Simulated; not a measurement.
# Al2O6Cl3LuBi2, PBEsol: a self-consistent calculation at fixed positions

Program: an electronic-structure code (development build), plane waves with its own PAW datasets. The cell is a stack of two films. It was generated, and needn't be a real material.

## Input

Lengths are in Å, energies in eV and positions fractional. Keys for the starting density, mixing and convergence are left out.

```yaml
crystal:
  lattice:
    - [3.696277, -0.037606, -0.007062]
    - [0.087573, -8.274626, -0.081574]
    - [-0.014895, 0.073884, 7.699638]
  atoms:
    - { symbol: Al, position: [0.632693, 0.277034, 0.043556] }
    - { symbol: Al, position: [0.124223, 0.070228, 0.192955] }
    - { symbol: O, position: [0.627219, 0.082222, 0.199962] }
    - { symbol: O, position: [0.10551, 0.270369, 0.074054] }
    - { symbol: Cl, position: [0.612367, 0.360946, 0.355441] }
    - { symbol: Cl, position: [0.158662, 0.778661, 0.288785] }
    - { symbol: Cl, position: [0.88662, 0.269853, 0.824405] }
    - { symbol: Lu, position: [0.909305, 0.758263, 0.820458] }
    - { symbol: O, position: [0.41179, 0.620164, 0.817795] }
    - { symbol: O, position: [0.926684, 0.608204, 0.566466] }
    - { symbol: O, position: [0.451671, 0.922753, 0.811344] }
    - { symbol: O, position: [0.937886, 0.905826, 0.588697] }
    - { symbol: Bi, position: [0.417537, 0.483165, 0.572369] }
    - { symbol: Bi, position: [0.390961, 0.038618, 0.598041] }
kpoints:
  mp_grid: { grid: [5, 2, 3], shift: [0.5, 0.5, 0.0] }
magnetization:
  spin_polarized: false
scf:
  occupations: { method: fermi_dirac }
  lower_state_search: "off"
hamiltonian:
  pseudopotentials: { kind: paw }
  xc: pbesol
basis:
  ecutwfc: 420
```

## Result

- Free energy: -46693.4006 eV per cell, -3335.2429 eV per atom (its zero depends on the PAW datasets)
- Energy extrapolated to zero smearing: -46693.3983 eV per cell
- Valence electrons: 118
- k-points at the start of the run: 15
- Spin: not polarised

Electrons near each atom are the smooth valence density's integral over a sphere (radii in Å: Al 1.40, O 0.95, Cl 1.28, Lu 1.40, Bi 1.40). The spheres may overlap, only waves up to 11 Å⁻¹ are summed, and the values aren't ionic charges.

| Atom | Electrons |
|---|---|
| Al 1 | 3.48 |
| Al 2 | 2.86 |
| O 3 | 5.76 |
| O 4 | 5.84 |
| Cl 5 | 6.64 |
| Cl 6 | 6.13 |
| Cl 7 | 6.49 |
| Lu 8 | 23.17 |
| O 9 | 5.70 |
| O 10 | 5.69 |
| O 11 | 5.76 |
| O 12 | 5.71 |
| Bi 13 | 13.33 |
| Bi 14 | 13.14 |

Long-wave Fourier components of the smooth valence density, as its integral over the cell times exp(-iG·r), in electrons:

| h k l | d, Å | Re | Im |
|---|---|---|---|
| 0 1 0 | 8.272 | 4.32 | 15.7 |
| 0 0 1 | 7.699 | -11.2 | 34.3 |
| 0 1 -1 | 5.691 | 30.4 | 1.05 |
| 0 1 1 | 5.582 | -20.8 | 0.25 |
| 0 2 0 | 4.136 | -7.50 | 2.38 |
| 0 0 2 | 3.849 | -13.7 | -0.60 |
| 1 0 0 | 3.696 | 3.29 | 2.32 |
| 0 2 -1 | 3.673 | -29.3 | 3.29 |
| 0 2 1 | 3.614 | -28.7 | -3.74 |
| 0 1 -2 | 3.516 | 9.36 | -9.69 |
| 0 1 2 | 3.464 | -26.7 | -21.5 |
| 1 1 0 | 3.401 | -4.47 | 18.1 |
| 1 -1 0 | 3.349 | 4.53 | -17.4 |
| 1 0 -1 | 3.336 | 16.4 | -0.48 |

This state isn't known to be the ground state.
